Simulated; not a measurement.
# PrPt, r2SCAN: a self-consistent calculation at fixed positions

Program: an electronic-structure code (development build), plane waves with its own PAW datasets. The cell is a known structure type with other elements put in, at an estimated volume. It was generated, and needn't be a real material.

## Input

Lengths are in Å, energies in eV and positions fractional. Keys for the starting density, mixing and convergence are left out.

```yaml
crystal:
  lattice:
    - [0.0, 2.735995, 2.735995]
    - [2.735995, 0.0, 2.735995]
    - [2.735995, 2.735995, 0.0]
  atoms:
    - { symbol: Pr, position: [0.0, 0.0, 0.0] }
    - { symbol: Pt, position: [0.5, 0.5, 0.5] }
kpoints:
  mp_grid: { grid: [6, 6, 6], shift: [0.0, 0.0, 0.0] }
magnetization:
  spin_polarized: false
scf:
  occupations: { method: fermi_dirac, width: 0.0633 }
  lower_state_search: standard
hamiltonian:
  pseudopotentials: { kind: paw }
  xc: r2scan
basis:
  ecutwfc: 500
```

## Result

- Free energy: -19485.9200 eV per cell, -9742.9600 eV per atom (its zero depends on the PAW datasets)
- Energy extrapolated to zero smearing: -19485.8552 eV per cell
- Valence electrons: 31
- k-points at the start of the run: 112 (the crystal's symmetry wasn't imposed)
- Spin: not polarised

Electrons near each atom are the smooth valence density's integral over a sphere (radii in Å: Pr 1.40, Pt 1.40). The spheres may overlap, only waves up to 11 Å⁻¹ are summed, and the values aren't ionic charges.

| Atom | Electrons |
|---|---|
| Pr 1 | 10.78 |
| Pt 2 | 17.39 |

Long-wave Fourier components of the smooth valence density, as the integral over the cell of the density times exp(-iG·r), in electrons:

| h k l | d, Å | Re | Im |
|---|---|---|---|
| 0 0 1 | 3.159 | -5.42 | 0.00 |
| 0 1 0 | 3.159 | -5.43 | 0.00 |
| 1 0 0 | 3.159 | -5.42 | 0.00 |
| 1 1 1 | 3.159 | -5.42 | 0.00 |
| 0 1 1 | 2.736 | 14.8 | 0.00 |
| 1 0 1 | 2.736 | 14.8 | 0.00 |
| 1 1 0 | 2.736 | 14.8 | 0.00 |
| 0 1 -1 | 1.935 | 8.08 | 0.00 |
| 1 0 -1 | 1.935 | 8.08 | 0.00 |
| 1 1 2 | 1.935 | 8.08 | 0.00 |
| 1 2 1 | 1.935 | 8.08 | 0.00 |
| 1 -1 0 | 1.935 | 8.08 | 0.00 |
| 2 1 1 | 1.935 | 8.08 | 0.00 |
| 0 1 2 | 1.650 | -3.20 | 0.00 |

This state isn't known to be the ground state. Spin polarisation was switched off, and a magnetic state may lie much lower.
